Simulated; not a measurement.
# HgCu2I4, a composed functional: a self-consistent calculation at fixed positions

Program: an electronic-structure code (development build), plane waves with its own PAW datasets. The cell is strained, with displaced atoms. It was generated, and needn't be a real material.

## Input

Lengths are in Å, energies in eV and positions fractional. Keys for the starting density, mixing and convergence are left out.

```yaml
crystal:
  lattice:
    - [6.169664, 0.061731, -0.026405]
    - [0.061731, 6.179038, 0.033941]
    - [-0.026644, 0.034248, 6.195215]
  atoms:
    - { symbol: Hg, position: [0.025349, 0.001011, 0.994982] }
    - { symbol: Cu, position: [0.999687, 0.508454, 0.487678] }
    - { symbol: Cu, position: [0.499062, 0.993544, 0.522868] }
    - { symbol: I, position: [0.217198, 0.248343, 0.276985] }
    - { symbol: I, position: [0.249544, 0.73559, 0.730616] }
    - { symbol: I, position: [0.715963, 0.720121, 0.30084] }
    - { symbol: I, position: [0.754581, 0.251128, 0.711291] }
kpoints:
  mp_grid: { grid: [3, 3, 3], shift: [0.5, 0.5, 0.0] }
magnetization:
  spin_polarized: false
scf:
  occupations: { method: fermi_dirac }
  lower_state_search: "off"
hamiltonian:
  pseudopotentials: { kind: paw }
  xc: { exchange: r2scan, correlation: pbe }
basis:
  ecutwfc: 500
```

## Result

- Free energy: -57199.0309 eV per cell, -8171.2901 eV per atom (its zero depends on the PAW datasets)
- Energy extrapolated to zero smearing: -57199.0306 eV per cell
- Valence electrons: 126
- k-points at the start of the run: 14
- Spin: not polarised

Electrons near each atom are the smooth valence density's integral over a sphere (radii in Å: Hg 1.40, Cu 1.40, I 1.40). The spheres may overlap, only waves up to 11 Å⁻¹ are summed, and the values aren't ionic charges.

| Atom | Electrons |
|---|---|
| Hg 1 | 18.56 |
| Cu 2 | 18.67 |
| Cu 3 | 18.47 |
| I 4 | 15.20 |
| I 5 | 15.17 |
| I 6 | 15.19 |
| I 7 | 15.18 |

Long-wave Fourier components of the smooth valence density, as the integral over the cell of the density times exp(-iG·r), in electrons:

| h k l | d, Å | Re | Im |
|---|---|---|---|
| 0 0 1 | 6.195 | -30.0 | 2.10 |
| 0 1 0 | 6.178 | 13.5 | 1.24 |
| 1 0 0 | 6.169 | 17.7 | -2.77 |
| 1 1 0 | 4.410 | -16.3 | -9.67 |
| 0 1 1 | 4.399 | 15.7 | 3.15 |
| 1 0 -1 | 4.390 | 15.7 | -3.08 |
| 1 0 1 | 4.352 | 15.4 | -8.59 |
| 0 1 -1 | 4.350 | 17.4 | -7.00 |
| 1 -1 0 | 4.322 | -17.7 | 1.54 |
| 1 1 1 | 3.595 | 39.0 | 42.8 |
| 1 1 -1 | 3.590 | 53.3 | -43.9 |
| 1 -1 -1 | 3.568 | 42.4 | 42.8 |
| 1 -1 1 | 3.522 | 44.5 | -47.4 |
| 0 0 2 | 3.097 | 4.29 | 1.20 |

This state isn't known to be the ground state.
